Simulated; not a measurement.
# SnBr4, a composed functional: a self-consistent calculation at fixed positions

Program: an electronic-structure code (development build), plane waves with its own PAW datasets. The cell is a known structure type with other elements put in, at an estimated volume. It was generated, and needn't be a real material.

## Input

Lengths are in Å, energies in eV and positions fractional. Keys for the starting density, mixing and convergence are left out.

```yaml
crystal:
  lattice:
    - [5.601602, 0.0, 0.0]
    - [0.0, 5.601602, 0.0]
    - [0.0, 0.0, 5.601602]
  atoms:
    - { symbol: Sn, position: [0.0, 0.0, 0.0] }
    - { symbol: Br, position: [0.25, 0.25, 0.25] }
    - { symbol: Br, position: [0.75, 0.75, 0.25] }
    - { symbol: Br, position: [0.25, 0.75, 0.75] }
    - { symbol: Br, position: [0.75, 0.25, 0.75] }
kpoints:
  mp_grid: { grid: [2, 2, 2], shift: [0, 0, 0] }
magnetization:
  spin_polarized: false
scf:
  occupations: { method: fermi_dirac }
hamiltonian:
  pseudopotentials: { kind: paw }
  xc:
    exchange: pbe
    correlation: pbe
    exx: { coeff: 0.462, omega: 0.147 }
basis:
  ecutwfc: 420
```

## Result

The hybrid ran on the mesh above. Its free energy and density were then corrected to a 3×3×3 mesh, by adding the change that a PBE run showed between the two meshes.

- Free energy: -17182.2799 eV per cell, -3436.4560 eV per atom (its zero depends on the PAW datasets)
- Valence electrons: 42
- k-points at the start of the run: 4
- Spin: not polarised

Electrons near each atom are the smooth valence density's integral over a sphere (radii in Å: Sn 1.40, Br 1.40). The spheres may overlap, only waves up to 11 Å⁻¹ are summed, and the values aren't ionic charges.

| Atom | Electrons |
|---|---|
| Sn 1 | 12.32 |
| Br 2 | 6.12 |
| Br 3 | 6.12 |
| Br 4 | 6.12 |
| Br 5 | 6.12 |

Long-wave Fourier components of the smooth valence density, as the integral over the cell of the density times exp(-iG·r), in electrons:

| h k l | d, Å | Re | Im |
|---|---|---|---|
| 0 0 1 | 5.602 | 11.5 | 0.00 |
| 0 1 0 | 5.602 | 11.5 | 0.00 |
| 1 0 0 | 5.602 | 11.5 | 0.00 |
| 0 1 1 | 3.961 | 9.51 | 0.00 |
| 0 1 -1 | 3.961 | 9.51 | 0.00 |
| 1 0 1 | 3.961 | 9.51 | 0.00 |
| 1 0 -1 | 3.961 | 9.51 | 0.00 |
| 1 1 0 | 3.961 | 9.51 | 0.00 |
| 1 -1 0 | 3.961 | 9.51 | 0.00 |
| 1 1 1 | 3.234 | 8.58 | 13.1 |
| 1 1 -1 | 3.234 | 8.58 | -13.1 |
| 1 -1 1 | 3.234 | 8.58 | -13.1 |
| 1 -1 -1 | 3.234 | 8.58 | 13.1 |
| 0 0 2 | 2.801 | -2.22 | 0.00 |

This state isn't known to be the ground state.
